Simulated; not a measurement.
# B2Li2Al, r2SCAN: a self-consistent calculation at fixed positions

Program: an electronic-structure code (development build), plane waves with its own PAW datasets. The cell is a known structure type with other elements put in, then strained and with its atoms displaced. It was generated, and needn't be a real material.

## Input

Lengths are in Å, energies in eV and positions fractional. Keys for the starting density, mixing and convergence are left out.

```yaml
crystal:
  lattice:
    - [0.013147, 0.013138, 3.333768]
    - [3.536096, -2.368861, 1.671495]
    - [3.517216, 2.360311, -1.64354]
  atoms:
    - { symbol: B, position: [0.817513, 0.700518, 0.307435] }
    - { symbol: B, position: [0.211547, 0.290458, 0.705512] }
    - { symbol: Li, position: [0.471864, 0.733752, 0.70896] }
    - { symbol: Li, position: [0.519743, 0.28923, 0.299839] }
    - { symbol: Al, position: [0.978029, 0.007594, 0.001879] }
kpoints:
  mp_grid: { grid: [7, 5, 5], shift: [0.5, 0.5, 0.0] }
magnetization:
  spin_polarized: false
scf:
  occupations: { method: fermi_dirac, width: 0.0262 }
  lower_state_search: "off"
hamiltonian:
  pseudopotentials: { kind: paw }
  xc: r2scan
basis:
  ecutwfc: 500
```

## Result

- Free energy: -1262.3067 eV per cell, -252.4613 eV per atom (its zero depends on the PAW datasets)
- Energy extrapolated to zero smearing: -1262.3052 eV per cell
- Valence electrons: 15
- k-points at the start of the run: 88
- Spin: not polarised

Electrons near each atom are the smooth valence density's integral over a sphere (radii in Å: B 1.15, Li 1.40, Al 1.40). The spheres may overlap, only waves up to 11 Å⁻¹ are summed, and the values aren't ionic charges.

| Atom | Electrons |
|---|---|
| B 1 | 2.67 |
| B 2 | 2.72 |
| Li 3 | 3.09 |
| Li 4 | 3.10 |
| Al 5 | 2.52 |

Long-wave Fourier components of the smooth valence density, as its integral over the cell times exp(-iG·r), in electrons:

| h k l | d, Å | Re | Im |
|---|---|---|---|
| 0 1 0 | 3.940 | -0.69 | -0.04 |
| 0 0 1 | 3.931 | -1.32 | 0.08 |
| 0 1 1 | 3.527 | 0.76 | 0.28 |
| 1 1 0 | 3.023 | -1.05 | 0.21 |
| 1 0 -1 | 3.005 | -1.76 | 0.28 |
| 1 0 0 | 2.737 | -2.56 | -0.10 |
| 1 1 -1 | 2.717 | -2.76 | 0.12 |
| 0 1 -1 | 2.371 | 1.86 | -0.25 |
| 1 1 1 | 2.168 | 2.94 | -0.23 |
| 1 2 0 | 2.161 | 2.92 | -0.30 |
| 1 -1 -1 | 2.157 | 3.23 | 0.35 |
| 1 0 -2 | 2.144 | 3.09 | 0.25 |
| 0 2 1 | 2.108 | 1.61 | -0.33 |
| 0 1 2 | 2.104 | 1.72 | -0.23 |

This state isn't known to be the ground state.
